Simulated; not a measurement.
# Gd4Rb2Cu2S8, r2SCAN: a self-consistent calculation at fixed positions

Program: an electronic-structure code (development build), plane waves with its own PAW datasets. The cell is a slab in vacuum. It was generated, and needn't be a real material.

## Input

Lengths are in Å, energies in eV and positions fractional. Keys for the starting density, mixing and convergence are left out.

```yaml
crystal:
  lattice:
    - [7.225985, 0.0, 0.0]
    - [1.130402, -3.912569, 0.0]
    - [0.0, 0.0, 29.21696338]
  atoms:
    - { symbol: Gd, position: [0.274616, 0.341684, 0.38158465] }
    - { symbol: Gd, position: [0.734047, 0.618538, 0.61452084] }
    - { symbol: Gd, position: [0.700687, 0.619674, 0.45354841] }
    - { symbol: Gd, position: [0.268326, 0.380291, 0.67117712] }
    - { symbol: Rb, position: [0.756457, 0.035654, 0.29736037] }
    - { symbol: Rb, position: [0.243239, 0.7926, 0.5249683] }
    - { symbol: Cu, position: [0.302536, 0.762299, 0.29929566] }
    - { symbol: Cu, position: [0.673628, 0.079384, 0.5316751] }
    - { symbol: S, position: [0.139832, 0.471439, 0.29092688] }
    - { symbol: S, position: [0.838204, 0.508207, 0.53440917] }
    - { symbol: S, position: [0.502752, 0.279068, 0.60790607] }
    - { symbol: S, position: [0.550813, 0.812111, 0.35450162] }
    - { symbol: S, position: [0.538181, 0.63922, 0.70907312] }
    - { symbol: S, position: [0.492253, 0.171835, 0.47522404] }
    - { symbol: S, position: [0.008569, 0.972059, 0.40453299] }
    - { symbol: S, position: [0.98655, 0.013838, 0.65776259] }
kpoints:
  mp_grid: { grid: [3, 5, 1], shift: [0.0, 0.0, 0.0] }
magnetization:
  spin_polarized: false
scf:
  occupations: { method: fermi_dirac }
  lower_state_search: standard
hamiltonian:
  pseudopotentials: { kind: paw }
  xc: r2scan
efield:
  axis: 3
  dipole_correction: true
basis:
  ecutwfc: 500
```

## Result

- Free energy: -64439.0948 eV per cell, -4027.4434 eV per atom (its zero depends on the PAW datasets)
- Energy extrapolated to zero smearing: -64438.7108 eV per cell
- Valence electrons: 176
- k-points at the start of the run: 8
- Spin: not polarised

Electrons near each atom are the smooth valence density's integral over a sphere (radii in Å: Gd 1.40, Rb 1.40, Cu 1.40, S 1.32). The spheres may overlap, only waves up to 11 Å⁻¹ are summed, and the values aren't ionic charges.

| Atom | Electrons |
|---|---|
| Gd 1 | 15.74 |
| Gd 2 | 15.93 |
| Gd 3 | 15.92 |
| Gd 4 | 15.79 |
| Rb 5 | 7.56 |
| Rb 6 | 7.50 |
| Cu 7 | 18.85 |
| Cu 8 | 18.96 |
| S 9 | 5.65 |
| S 10 | 5.60 |
| S 11 | 5.60 |
| S 12 | 5.45 |
| S 13 | 5.12 |
| S 14 | 5.74 |
| S 15 | 5.28 |
| S 16 | 5.30 |

Long-wave Fourier components of the smooth valence density, as its integral over the cell times exp(-iG·r), in electrons:

| h k l | d, Å | Re | Im |
|---|---|---|---|
| 0 0 1 | 29.217 | -119 | -10.2 |
| 0 0 2 | 14.608 | 12.0 | 0.40 |
| 0 0 3 | 9.739 | 37.1 | 15.7 |
| 0 0 4 | 7.304 | -7.70 | -11.9 |
| 1 0 0 | 6.942 | -28.0 | 1.78 |
| 1 0 1 | 6.754 | 1.27 | -17.8 |
| 1 0 -1 | 6.754 | 40.0 | -16.2 |
| 1 0 2 | 6.270 | 15.4 | 41.7 |
| 1 0 -2 | 6.270 | -29.7 | 42.2 |
| 0 0 5 | 5.843 | -29.9 | -7.43 |
| 1 0 3 | 5.653 | -11.3 | -42.5 |
| 1 0 -3 | 5.653 | 14.7 | -41.7 |
| 1 0 4 | 5.032 | -1.91 | 18.1 |
| 1 0 -4 | 5.032 | -10.1 | 8.70 |

This state isn't known to be the ground state.
